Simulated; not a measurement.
# Be4Sr2N3Si, a composed functional: a self-consistent calculation at fixed positions

Program: an electronic-structure code (development build), plane waves with its own PAW datasets. The cell is a crystal's, with a point defect. It was generated, and needn't be a real material.

## Input

Lengths are in Å, energies in eV and positions fractional. Keys for the starting density, mixing and convergence are left out.

```yaml
crystal:
  lattice:
    - [-2.777512, 2.929261, 3.904823]
    - [2.803758, -2.892174, 3.896753]
    - [2.854475, 2.969137, -3.877215]
  atoms:
    - { symbol: Be, position: [0.863064, 0.371153, 0.23006] }
    - { symbol: Be, position: [0.374465, 0.102769, 0.493802] }
    - { symbol: Be, position: [0.105954, 0.632714, 0.729421] }
    - { symbol: Be, position: [0.647583, 0.878244, 0.504287] }
    - { symbol: Sr, position: [0.240541, 0.259415, 0.993668] }
    - { symbol: Sr, position: [0.763032, 0.731482, 0.004653] }
    - { symbol: "N", position: [0.339113, 0.829435, 0.162199] }
    - { symbol: Si, position: [0.849135, 0.674543, 0.494278] }
    - { symbol: "N", position: [0.670036, 0.185455, 0.844177] }
    - { symbol: "N", position: [0.167973, 0.337386, 0.501153] }
kpoints:
  mp_grid: { grid: [4, 4, 4], shift: [0.5, 0.5, 0.0] }
magnetization:
  spin_polarized: false
scf:
  occupations: { method: cold, width: 0.0139 }
  lower_state_search: "off"
hamiltonian:
  pseudopotentials: { kind: paw }
  xc: { exchange: r2scan, correlation: pbe }
basis:
  ecutwfc: 500
```

## Result

- Free energy: -9274.8114 eV per cell, -927.4811 eV per atom (its zero depends on the PAW datasets)
- Energy extrapolated to zero smearing: -9274.8113 eV per cell
- Valence electrons: 47
- k-points at the start of the run: 32
- Spin: not polarised

Electrons near each atom are the smooth valence density's integral over a sphere (radii in Å: Be 1.31, Sr 1.40, N 1.02, Si 1.40). The spheres may overlap, only waves up to 11 Å⁻¹ are summed, and the values aren't ionic charges.

| Atom | Electrons |
|---|---|
| Be 1 | 3.64 |
| Be 2 | 3.28 |
| Be 3 | 3.47 |
| Be 4 | 3.25 |
| Sr 5 | 8.11 |
| Sr 6 | 8.14 |
| N 7 | 4.93 |
| Si 8 | 4.80 |
| N 9 | 5.00 |
| N 10 | 4.91 |

Long-wave Fourier components of the smooth valence density, as its integral over the cell times exp(-iG·r), in electrons:

| h k l | d, Å | Re | Im |
|---|---|---|---|
| 1 0 0 | 4.725 | 0.45 | -1.26 |
| 0 1 -1 | 4.683 | -2.85 | 1.11 |
| 0 1 0 | 4.594 | -0.70 | -1.46 |
| 1 0 -1 | 4.565 | 0.57 | 1.58 |
| 0 0 1 | 4.137 | 8.63 | -0.10 |
| 1 -1 0 | 4.029 | 5.04 | 0.84 |
| 1 1 -1 | 3.901 | 6.50 | -1.27 |
| 1 -1 1 | 2.948 | 3.36 | -2.27 |
| 1 1 0 | 2.854 | -10.5 | -0.11 |
| 1 -1 -1 | 2.828 | 2.42 | -2.57 |
| 1 1 -2 | 2.822 | -10.4 | 0.17 |
| 2 0 -1 | 2.805 | -14.0 | 2.19 |
| 0 2 -1 | 2.800 | -13.8 | -1.87 |
| 1 0 1 | 2.512 | -6.22 | 2.35 |

This state isn't known to be the ground state.
